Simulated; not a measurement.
# Ru3B2Ce, a composed functional: a self-consistent calculation at fixed positions

Program: an electronic-structure code (development build), plane waves with its own PAW datasets. The cell is a known structure type with other elements put in, then strained and with its atoms displaced. It was generated, and needn't be a real material.

## Input

Lengths are in Å, energies in eV and positions fractional. Keys for the starting density, mixing and convergence are left out.

```yaml
crystal:
  lattice:
    - [5.554689, 0.133309, -0.08102]
    - [-2.661896, 4.679164, 0.140557]
    - [-0.044995, 0.064157, 3.081682]
  atoms:
    - { symbol: Ru, position: [0.484156, 0.990266, 0.419958] }
    - { symbol: Ru, position: [0.498114, 0.492114, 0.43339] }
    - { symbol: Ru, position: [0.987068, 0.501657, 0.522073] }
    - { symbol: B, position: [0.322416, 0.655242, 0.985171] }
    - { symbol: B, position: [0.690142, 0.346265, 0.04087] }
    - { symbol: Ce, position: [0.98224, 0.964662, 0.021866] }
kpoints:
  mp_grid: { grid: [2, 2, 4], shift: [0, 0, 0] }
magnetization:
  spin_polarized: false
scf:
  occupations: { method: fermi_dirac }
hamiltonian:
  pseudopotentials: { kind: paw }
  xc:
    exchange: pbe
    correlation: pbe
    exx: { coeff: 0.172, omega: 0.219 }
basis:
  ecutwfc: 420
```

## Result

The hybrid ran on the mesh above. Its free energy and density were then corrected to a 4×4×6 mesh, by adding the change that a PBE run showed between the two meshes.

- Free energy: -24531.5970 eV per cell, -4088.5995 eV per atom (its zero depends on the PAW datasets)
- Valence electrons: 66
- k-points at the start of the run: 12
- Spin: not polarised

Electrons near each atom are the smooth valence density's integral over a sphere (radii in Å: Ru 1.40, B 1.15, Ce 1.40). The spheres may overlap, only waves up to 11 Å⁻¹ are summed, and the values aren't ionic charges.

| Atom | Electrons |
|---|---|
| Ru 1 | 15.53 |
| Ru 2 | 15.58 |
| Ru 3 | 15.59 |
| B 4 | 3.11 |
| B 5 | 3.29 |
| Ce 6 | 9.42 |

Long-wave Fourier components of the smooth valence density, as its integral over the cell times exp(-iG·r), in electrons:

| h k l | d, Å | Re | Im |
|---|---|---|---|
| 1 0 0 | 4.894 | -6.89 | 0.59 |
| 0 1 0 | 4.738 | -7.73 | 2.06 |
| 1 -1 0 | 4.688 | -7.34 | -2.97 |
| 0 0 1 | 3.079 | -20.0 | -8.44 |
| 1 1 0 | 2.805 | -3.00 | -0.38 |
| 2 -1 0 | 2.774 | -2.85 | -0.30 |
| 1 -2 0 | 2.689 | -3.23 | 0.57 |
| 0 1 1 | 2.634 | 10.7 | -1.55 |
| 1 -1 -1 | 2.631 | 10.8 | 1.95 |
| 1 0 -1 | 2.612 | 9.24 | -7.75 |
| 1 0 1 | 2.600 | 8.94 | 8.75 |
| 0 1 -1 | 2.532 | 10.4 | 2.59 |
| 1 -1 1 | 2.519 | 9.10 | 0.17 |
| 2 0 0 | 2.447 | 24.4 | 3.70 |

This state isn't known to be the ground state.
